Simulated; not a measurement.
# Ca4In8P8, r2SCAN: a self-consistent calculation at fixed positions

Program: an electronic-structure code (development build), plane waves with its own PAW datasets. The cell is strained, with displaced atoms. It was generated, and needn't be a real material.

## Input

Lengths are in Å, energies in eV and positions fractional. Keys for the starting density, mixing and convergence are left out.

```yaml
crystal:
  lattice:
    - [6.082477, 3.464477, -0.007962]
    - [-2.046852, 3.49801, -0.0104]
    - [2.023089, 3.432315, 18.025965]
  atoms:
    - { symbol: Ca, position: [0.258334, 0.220399, 0.498245] }
    - { symbol: Ca, position: [0.761803, 0.732064, 0.492589] }
    - { symbol: Ca, position: [0.008672, 0.986872, 0.998946] }
    - { symbol: Ca, position: [0.5033, 0.505379, 0.000592] }
    - { symbol: In, position: [0.173859, 0.833966, 0.341785] }
    - { symbol: In, position: [0.673558, 0.35859, 0.330125] }
    - { symbol: In, position: [0.251592, 0.624393, 0.822516] }
    - { symbol: In, position: [0.743672, 0.061521, 0.836313] }
    - { symbol: In, position: [0.257866, 0.905813, 0.177292] }
    - { symbol: In, position: [0.739634, 0.419813, 0.173447] }
    - { symbol: In, position: [0.331486, 0.661821, 0.666565] }
    - { symbol: In, position: [0.853322, 0.151335, 0.667265] }
    - { symbol: P, position: [0.453419, 0.795045, 0.398991] }
    - { symbol: P, position: [0.980728, 0.290605, 0.389216] }
    - { symbol: P, position: [0.394023, 0.045026, 0.899214] }
    - { symbol: P, position: [0.881536, 0.578948, 0.902023] }
    - { symbol: P, position: [0.128377, 0.465019, 0.099869] }
    - { symbol: P, position: [0.615983, 0.952413, 0.104901] }
    - { symbol: P, position: [0.023425, 0.689189, 0.599414] }
    - { symbol: P, position: [0.542594, 0.200379, 0.598887] }
kpoints:
  mp_grid: { grid: [3, 5, 1], shift: [0.0, 0.5, 0.5] }
magnetization:
  spin_polarized: false
scf:
  occupations: { method: cold, width: 0.057 }
  lower_state_search: "off"
hamiltonian:
  pseudopotentials: { kind: paw }
  xc: r2scan
basis:
  ecutwfc: 500
```

## Result

- Free energy: -58268.8152 eV per cell, -2913.4408 eV per atom (its zero depends on the PAW datasets)
- Energy extrapolated to zero smearing: -58268.8152 eV per cell
- Valence electrons: 184
- k-points at the start of the run: 8
- Spin: not polarised

Electrons near each atom are the smooth valence density's integral over a sphere (radii in Å: Ca 1.40, In 1.40, P 1.39). The spheres may overlap, only waves up to 11 Å⁻¹ are summed, and the values aren't ionic charges.

| Atom | Electrons |
|---|---|
| Ca 1 | 8.43 |
| Ca 2 | 8.40 |
| Ca 3 | 8.41 |
| Ca 4 | 8.42 |
| In 5 | 11.64 |
| In 6 | 11.44 |
| In 7 | 11.38 |
| In 8 | 11.48 |
| In 9 | 11.40 |
| In 10 | 11.42 |
| In 11 | 11.42 |
| In 12 | 11.45 |
| P 13 | 4.65 |
| P 14 | 4.67 |
| P 15 | 4.56 |
| P 16 | 4.57 |
| P 17 | 4.47 |
| P 18 | 4.56 |
| P 19 | 4.60 |
| P 20 | 4.50 |

Long-wave Fourier components of the smooth valence density, as the integral over the cell of the density times exp(-iG·r), in electrons:

| h k l | d, Å | Re | Im |
|---|---|---|---|
| 0 0 1 | 18.035 | -1.93 | -1.14 |
| 0 0 2 | 9.018 | -3.89 | 2.23 |
| 1 0 0 | 6.874 | -0.60 | -1.42 |
| 1 0 1 | 6.868 | -1.47 | 4.01 |
| 1 0 -1 | 6.055 | -2.97 | 0.19 |
| 1 0 2 | 6.043 | 0.20 | 0.81 |
| 0 0 3 | 6.012 | 0.86 | 0.03 |
| 1 0 -2 | 5.029 | 1.48 | 0.40 |
| 1 0 3 | 5.018 | -0.70 | -2.27 |
| 0 0 4 | 4.509 | -27.0 | 3.20 |
| 1 0 -3 | 4.154 | 7.41 | -0.26 |
| 1 0 4 | 4.145 | -0.90 | -0.92 |
| 0 1 0 | 4.029 | 1.46 | 6.52 |
| 0 1 1 | 4.025 | -1.29 | 5.09 |

This state isn't known to be the ground state.
